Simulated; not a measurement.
# In4Ru2, PBE: a self-consistent calculation at fixed positions

Program: an electronic-structure code (development build), plane waves with its own PAW datasets. The cell is a known structure type with other elements put in, then strained and with its atoms displaced. It was generated, and needn't be a real material.

## Input

Lengths are in Å, energies in eV and positions fractional. Keys for the starting density, mixing and convergence are left out.

```yaml
crystal:
  lattice:
    - [-3.275923, 3.180354, 2.817346]
    - [3.23754, -3.262597, 2.866568]
    - [3.202789, 3.189463, -2.909643]
  atoms:
    - { symbol: In, position: [0.624867, 0.132416, 0.712321] }
    - { symbol: In, position: [0.193876, 0.405906, 0.56377] }
    - { symbol: In, position: [0.382117, 0.801674, 0.110328] }
    - { symbol: In, position: [0.832373, 0.709366, 0.467825] }
    - { symbol: Ru, position: [0.302739, 0.201609, 0.005641] }
    - { symbol: Ru, position: [0.693244, 0.699421, 0.951373] }
kpoints:
  mp_grid: { grid: [4, 4, 4], shift: [0.0, 0.5, 0.5] }
magnetization:
  spin_polarized: false
scf:
  occupations: { method: fermi_dirac }
  lower_state_search: "off"
hamiltonian:
  pseudopotentials: { kind: paw }
  xc: pbe
basis:
  ecutwfc: 420
```

## Result

- Free energy: -34144.2847 eV per cell, -5690.7141 eV per atom (its zero depends on the PAW datasets)
- Energy extrapolated to zero smearing: -34144.2082 eV per cell
- Valence electrons: 84
- k-points at the start of the run: 32
- Spin: not polarised

Electrons near each atom are the smooth valence density's integral over a sphere (radii in Å: In 1.40, Ru 1.40). The spheres may overlap, only waves up to 11 Å⁻¹ are summed, and the values aren't ionic charges.

| Atom | Electrons |
|---|---|
| In 1 | 11.55 |
| In 2 | 11.84 |
| In 3 | 11.98 |
| In 4 | 11.70 |
| Ru 5 | 15.20 |
| Ru 6 | 15.60 |

Long-wave Fourier components of the smooth valence density, as its integral over the cell times exp(-iG·r), in electrons:

| h k l | d, Å | Re | Im |
|---|---|---|---|
| 1 -1 0 | 4.580 | 13.9 | -0.03 |
| 0 0 1 | 4.476 | 11.3 | 8.52 |
| 0 1 -1 | 4.302 | -2.18 | 3.55 |
| 1 0 -1 | 4.290 | -10.4 | -4.19 |
| 0 1 0 | 4.231 | -1.00 | 5.90 |
| 1 0 0 | 4.179 | -14.1 | -0.44 |
| 1 -1 -1 | 3.219 | 8.90 | -3.48 |
| 1 -1 1 | 3.183 | 5.54 | -5.09 |
| 1 1 -1 | 2.841 | 8.99 | -13.5 |
| 1 -2 1 | 2.590 | 28.9 | 4.27 |
| 1 -2 0 | 2.584 | -9.01 | -9.55 |
| 2 -1 -1 | 2.582 | -21.2 | 1.17 |
| 1 0 -2 | 2.571 | 16.3 | -10.3 |
| 0 1 -2 | 2.564 | -2.15 | 9.64 |

This state isn't known to be the ground state.
